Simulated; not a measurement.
# Tb2Ge2Nd2, a composed functional: a self-consistent calculation at fixed positions

Program: an electronic-structure code (development build), plane waves with its own PAW datasets. The cell is a known structure type with other elements put in, at an estimated volume. It was generated, and needn't be a real material.

## Input

Lengths are in Å, energies in eV and positions fractional. Keys for the starting density, mixing and convergence are left out.

```yaml
crystal:
  lattice:
    - [4.39410707, 0.0, 0.0]
    - [0.0, 4.39410707, 0.0]
    - [0.0, 0.0, 8.37766987]
  atoms:
    - { symbol: Tb, position: [0.75, 0.25, 0.0], spin: 6.0 }
    - { symbol: Tb, position: [0.25, 0.75, 0.0], spin: 6.0 }
    - { symbol: Ge, position: [0.25, 0.25, 0.225] }
    - { symbol: Ge, position: [0.75, 0.75, 0.775] }
    - { symbol: Nd, position: [0.25, 0.25, 0.652], spin: 3.0 }
    - { symbol: Nd, position: [0.75, 0.75, 0.348], spin: 3.0 }
kpoints:
  mp_grid: { grid: [4, 4, 2], shift: [0, 0, 0] }
magnetization:
  spin_polarized: true
scf:
  occupations: { method: fermi_dirac }
hamiltonian:
  pseudopotentials: { kind: paw }
  xc:
    exchange: pbe
    correlation: pbe
    exx: { coeff: 0.224, omega: 0.103 }
basis:
  ecutwfc: 420
```

## Result

- Free energy: -43152.9589 eV per cell, -7192.1598 eV per atom (its zero depends on the PAW datasets)
- Energy extrapolated to zero smearing: -43152.9382 eV per cell
- Valence electrons: 94
- k-points at the start of the run: 12
- Spin: collinear
- Total spin moment of the cell: about 21.9 μB

Electrons near each atom are the smooth valence density's integral over a sphere (radii in Å: Tb 1.40, Ge 1.40, Nd 1.40). The spheres may overlap, only waves up to 11 Å⁻¹ are summed, and the values aren't ionic charges. The spin moments are the program's own, from other spheres that don't overlap.

| Atom | Electrons | Spin moment, μB |
|---|---|---|
| Tb 1 | 16.91 | 6.39 |
| Tb 2 | 16.91 | 6.39 |
| Ge 3 | 13.12 | -0.09 |
| Ge 4 | 13.12 | -0.09 |
| Nd 5 | 11.39 | 3.44 |
| Nd 6 | 11.39 | 3.44 |

Long-wave Fourier components of the smooth valence density, as its integral over the cell times exp(-iG·r), in electrons:

| h k l | d, Å | Re | Im |
|---|---|---|---|
| 0 0 1 | 8.378 | 24.9 | 0.00 |
| 0 0 2 | 4.189 | 0.52 | 0.00 |
| 0 1 1 | 3.891 | -8.12 | 0.00 |
| 0 1 -1 | 3.891 | 8.14 | 0.00 |
| 1 0 1 | 3.891 | -8.13 | 0.00 |
| 1 0 -1 | 3.891 | 8.13 | 0.00 |
| 1 1 0 | 3.107 | -9.71 | 0.00 |
| 1 -1 0 | 3.107 | 9.70 | 0.00 |
| 0 1 2 | 3.032 | -18.4 | 0.00 |
| 0 1 -2 | 3.032 | 18.4 | 0.00 |
| 1 0 2 | 3.032 | -18.4 | 0.00 |
| 1 0 -2 | 3.032 | 18.4 | 0.00 |
| 1 1 1 | 2.913 | 26.6 | 0.00 |
| 1 1 -1 | 2.913 | 26.6 | 0.00 |

This state isn't known to be the ground state. An open f shell has many self-consistent states, and a run often ends in a higher one.
